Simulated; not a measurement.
# Na2Ge2Al2, PBE: a self-consistent calculation at fixed positions

Program: an electronic-structure code (development build), plane waves with its own PAW datasets. The cell is disordered. It was generated, and needn't be a real material.

## Input

Lengths are in Å, energies in eV and positions fractional. Keys for the starting density, mixing and convergence are left out.

```yaml
crystal:
  lattice:
    - [5.303864, 0.930038, -1.369564]
    - [-0.220636, 4.909316, 0.426876]
    - [-0.041064, 0.385858, 5.658432]
  atoms:
    - { symbol: Na, position: [0.224658, 0.382023, 0.063685] }
    - { symbol: Na, position: [0.912147, 0.353454, 0.490267] }
    - { symbol: Ge, position: [0.591746, 0.582119, 0.793222] }
    - { symbol: Ge, position: [0.643776, 0.918083, 0.265235] }
    - { symbol: Al, position: [0.458396, 0.130759, 0.607148] }
    - { symbol: Al, position: [0.913559, 0.938186, 0.931333] }
kpoints:
  mp_grid: { grid: [4, 4, 4], shift: [0.5, 0.5, 0.5] }
magnetization:
  spin_polarized: false
scf:
  occupations: { method: fermi_dirac }
  lower_state_search: "off"
hamiltonian:
  pseudopotentials: { kind: paw }
  xc: pbe
basis:
  ecutwfc: 420
```

## Result

- Free energy: -12635.9711 eV per cell, -2105.9952 eV per atom (its zero depends on the PAW datasets)
- Energy extrapolated to zero smearing: -12635.9228 eV per cell
- Valence electrons: 52
- k-points at the start of the run: 32
- Spin: not polarised

Electrons near each atom are the smooth valence density's integral over a sphere (radii in Å: Na 1.40, Ge 1.40, Al 1.40). The spheres may overlap, only waves up to 11 Å⁻¹ are summed, and the values aren't ionic charges.

| Atom | Electrons |
|---|---|
| Na 1 | 8.34 |
| Na 2 | 8.36 |
| Ge 3 | 12.72 |
| Ge 4 | 12.67 |
| Al 5 | 1.96 |
| Al 6 | 1.89 |

Long-wave Fourier components of the smooth valence density, as the integral over the cell of the density times exp(-iG·r), in electrons:

| h k l | d, Å | Re | Im |
|---|---|---|---|
| 0 0 1 | 5.408 | 1.71 | -2.07 |
| 1 0 0 | 5.334 | -10.0 | 13.0 |
| 0 1 0 | 4.822 | -7.78 | -0.24 |
| 1 0 -1 | 4.420 | -5.30 | -5.68 |
| 0 1 1 | 3.985 | -5.47 | -12.3 |
| 1 1 0 | 3.869 | -11.7 | -6.88 |
| 1 0 1 | 3.381 | -5.32 | -11.6 |
| 1 -1 0 | 3.343 | 6.35 | 17.2 |
| 1 -1 -1 | 3.309 | 0.41 | -8.01 |
| 0 1 -1 | 3.307 | -1.76 | 17.3 |
| 1 1 -1 | 3.209 | -14.6 | -7.49 |
| 1 1 1 | 3.087 | 11.4 | 23.2 |
| 1 0 -2 | 2.716 | 27.2 | -7.56 |
| 0 0 2 | 2.704 | -5.70 | 2.58 |

This state isn't known to be the ground state.
